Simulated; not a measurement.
# Ni3BCe, PBE: a self-consistent calculation at fixed positions

Program: an electronic-structure code (development build), plane waves with its own PAW datasets. The cell is a known structure type with other elements put in, at an estimated volume. It was generated, and needn't be a real material.

## Input

Lengths are in Å, energies in eV and positions fractional. Keys for the starting density, mixing and convergence are left out.

```yaml
crystal:
  lattice:
    - [3.785075, 0.0, 0.0]
    - [0.0, 3.785075, 0.0]
    - [0.0, 0.0, 4.797565]
  atoms:
    - { symbol: Ni, position: [0.5, 0.5, 0.1201] }
    - { symbol: B, position: [0.5, 0.5, 0.68] }
    - { symbol: Ni, position: [0.0, 0.5, 0.5209] }
    - { symbol: Ni, position: [0.5, 0.0, 0.5209] }
    - { symbol: Ce, position: [0.0, 0.0, 0.0] }
kpoints:
  mp_grid: { grid: [5, 5, 4], shift: [0.0, 0.0, 0.0] }
magnetization:
  spin_polarized: false
scf:
  occupations: { method: fermi_dirac, width: 0.0111 }
  lower_state_search: "off"
hamiltonian:
  pseudopotentials: { kind: paw }
  xc: pbe
basis:
  ecutwfc: 420
```

## Result

- Free energy: -24252.5078 eV per cell, -4850.5016 eV per atom (its zero depends on the PAW datasets)
- Energy extrapolated to zero smearing: -24252.5050 eV per cell
- Valence electrons: 69
- k-points at the start of the run: 18
- Spin: not polarised

Electrons near each atom are the smooth valence density's integral over a sphere (radii in Å: Ni 1.38, B 1.15, Ce 1.40). The spheres may overlap, only waves up to 11 Å⁻¹ are summed, and the values aren't ionic charges.

| Atom | Electrons |
|---|---|
| Ni 1 | 17.82 |
| B 2 | 2.95 |
| Ni 3 | 17.89 |
| Ni 4 | 17.89 |
| Ce 5 | 9.53 |

Long-wave Fourier components of the smooth valence density, as its integral over the cell times exp(-iG·r), in electrons:

| h k l | d, Å | Re | Im |
|---|---|---|---|
| 0 0 1 | 4.798 | -13.0 | -4.70 |
| 0 1 0 | 3.785 | -10.4 | 0.00 |
| 1 0 0 | 3.785 | -10.4 | 0.00 |
| 0 1 1 | 2.972 | -4.88 | 8.02 |
| 0 1 -1 | 2.972 | -4.88 | -8.02 |
| 1 0 1 | 2.972 | -4.88 | 8.02 |
| 1 0 -1 | 2.972 | -4.88 | -8.02 |
| 1 1 0 | 2.676 | -8.03 | 0.00 |
| 1 -1 0 | 2.676 | -8.03 | 0.00 |
| 0 0 2 | 2.399 | 26.1 | -18.9 |
| 1 1 1 | 2.337 | 34.2 | -10.4 |
| 1 1 -1 | 2.337 | 34.2 | 10.4 |
| 1 -1 1 | 2.337 | 34.2 | -10.4 |
| 1 -1 -1 | 2.337 | 34.2 | 10.4 |

This state isn't known to be the ground state.
